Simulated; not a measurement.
# Cd6Rb2Te, a composed functional: a self-consistent calculation at fixed positions

Program: an electronic-structure code (development build), plane waves with its own PAW datasets. The cell is a known structure type with other elements put in, then strained and with its atoms displaced. It was generated, and needn't be a real material.

## Input

Lengths are in Å, energies in eV and positions fractional. Keys for the starting density, mixing and convergence are left out.

```yaml
crystal:
  lattice:
    - [-0.050134, 5.208749, 5.167092]
    - [4.985874, 0.111067, 5.005892]
    - [5.244779, 5.306453, -0.147838]
  atoms:
    - { symbol: Cd, position: [0.759221, 0.234506, 0.256882] }
    - { symbol: Cd, position: [0.244237, 0.7491, 0.266689] }
    - { symbol: Cd, position: [0.268495, 0.770315, 0.768277] }
    - { symbol: Cd, position: [0.732473, 0.239973, 0.772964] }
    - { symbol: Cd, position: [0.248003, 0.25965, 0.750256] }
    - { symbol: Cd, position: [0.727994, 0.760875, 0.249272] }
    - { symbol: Rb, position: [0.230791, 0.262209, 0.250487] }
    - { symbol: Rb, position: [0.794306, 0.757488, 0.744533] }
    - { symbol: Te, position: [0.987159, 0.982126, 0.016332] }
kpoints:
  mp_grid: { grid: [3, 3, 3], shift: [0.0, 0.5, 0.0] }
magnetization:
  spin_polarized: false
scf:
  occupations: { method: fermi_dirac, width: 0.016 }
  lower_state_search: "off"
hamiltonian:
  pseudopotentials: { kind: paw }
  xc:
    exchange: { pbe: { weight: 1.0, kappa: 0.478, mu: 0.1857 } }
    correlation: pbe
basis:
  ecutwfc: 420
```

## Result

- Free energy: -62737.0478 eV per cell, -6970.7831 eV per atom (its zero depends on the PAW datasets)
- Energy extrapolated to zero smearing: -62737.0431 eV per cell
- Valence electrons: 154
- k-points at the start of the run: 14
- Spin: not polarised

Electrons near each atom are the smooth valence density's integral over a sphere (radii in Å: Cd 1.40, Rb 1.40, Te 1.40). The spheres may overlap, only waves up to 11 Å⁻¹ are summed, and the values aren't ionic charges.

| Atom | Electrons |
|---|---|
| Cd 1 | 18.77 |
| Cd 2 | 18.73 |
| Cd 3 | 18.84 |
| Cd 4 | 18.75 |
| Cd 5 | 18.69 |
| Cd 6 | 18.79 |
| Rb 7 | 7.48 |
| Rb 8 | 7.48 |
| Te 9 | 14.59 |

Long-wave Fourier components of the smooth valence density, as its integral over the cell times exp(-iG·r), in electrons:

| h k l | d, Å | Re | Im |
|---|---|---|---|
| 0 0 1 | 6.160 | 15.4 | -1.59 |
| 1 0 0 | 6.008 | 11.7 | 0.69 |
| 1 1 1 | 5.928 | 13.4 | 0.37 |
| 0 1 0 | 5.760 | 18.2 | 1.49 |
| 1 0 1 | 5.199 | 33.9 | -0.75 |
| 1 1 0 | 5.153 | 33.6 | 4.12 |
| 0 1 1 | 5.130 | 34.6 | -1.34 |
| 1 0 -1 | 3.750 | -9.91 | 5.07 |
| 1 1 2 | 3.728 | -7.19 | 11.1 |
| 2 1 1 | 3.668 | -11.2 | -12.3 |
| 0 1 -1 | 3.652 | -8.90 | 0.68 |
| 1 -1 0 | 3.580 | -9.35 | 4.65 |
| 1 2 1 | 3.531 | -7.66 | 7.93 |
| 0 1 2 | 3.186 | 5.65 | -0.08 |

This state isn't known to be the ground state.
